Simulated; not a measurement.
# Ir4Th2, PBE with spin-orbit coupling: a self-consistent calculation at fixed positions

Program: an electronic-structure code (development build), plane waves with its own PAW datasets. The cell matches entry 1539213 of the Crystallography Open Database, at 1.027 times its volume per atom.

## Input

Lengths are in Å, energies in eV and positions fractional. Keys for the starting density, mixing and convergence are left out.

```yaml
crystal:
  lattice:
    - [0.0, 3.8647575, 3.8647575]
    - [3.8647575, 0.0, 3.8647575]
    - [3.8647575, 3.8647575, 0.0]
  atoms:
    - { symbol: Ir, position: [0.625, 0.625, 0.625], spin: 1, spin_axis: [0.70711, 0.70711, 0.0] }
    - { symbol: Ir, position: [0.125, 0.625, 0.625], spin: 1, spin_axis: [0.70711, 0.70711, 0.0] }
    - { symbol: Ir, position: [0.625, 0.625, 0.125], spin: 1, spin_axis: [0.70711, 0.70711, 0.0] }
    - { symbol: Ir, position: [0.625, 0.125, 0.625], spin: 1, spin_axis: [0.70711, 0.70711, 0.0] }
    - { symbol: Th, position: [0.0, 0.0, 0.0] }
    - { symbol: Th, position: [0.25, 0.25, 0.25] }
kpoints:
  mp_grid: { grid: [4, 4, 4], shift: [0.0, 0.0, 0.0] }
magnetization:
  noncollinear: true
  spin_orbit: true
scf:
  occupations: { method: fermi_dirac }
hamiltonian:
  pseudopotentials: { kind: paw_fr }
  xc: pbe
basis:
  ecutwfc: 420
```

## Result

- Free energy: -74487.6599 eV per cell, -12414.6100 eV per atom (its zero depends on the PAW datasets)
- Energy extrapolated to zero smearing: -74487.5645 eV per cell
- Valence electrons: 92
- k-points at the start of the run: 18
- Spin: spinor wavefunctions, with every site's spin moment under 0.01 μB

Electrons near each atom are the smooth valence density's integral over a sphere (radii in Å: Ir 1.40, Th 1.40). The spheres may overlap, only waves up to 11 Å⁻¹ are summed, and the values aren't ionic charges.

| Atom | Electrons |
|---|---|
| Ir 1 | 16.06 |
| Ir 2 | 16.06 |
| Ir 3 | 16.06 |
| Ir 4 | 16.06 |
| Th 5 | 8.65 |
| Th 6 | 8.65 |

Long-wave Fourier components of the smooth valence density, as its integral over the cell times exp(-iG·r), in electrons:

| h k l | d, Å | Re | Im |
|---|---|---|---|
| 0 0 1 | 4.463 | -11.7 | 11.7 |
| 0 1 0 | 4.463 | -11.7 | 11.7 |
| 1 0 0 | 4.463 | -11.7 | 11.7 |
| 1 1 1 | 4.463 | -11.7 | -11.7 |
| 0 1 -1 | 2.733 | 6.03 | 0.00 |
| 1 0 -1 | 2.733 | 6.03 | 0.00 |
| 1 1 2 | 2.733 | 6.03 | 0.00 |
| 1 2 1 | 2.733 | 6.03 | 0.00 |
| 1 -1 0 | 2.733 | 6.03 | 0.00 |
| 2 1 1 | 2.733 | 6.03 | 0.00 |
| 0 1 2 | 2.330 | 12.3 | 12.3 |
| 0 2 1 | 2.330 | 12.3 | 12.3 |
| 1 0 2 | 2.330 | 12.3 | 12.3 |
| 1 1 -1 | 2.330 | 12.3 | -12.3 |

This state isn't known to be the ground state.
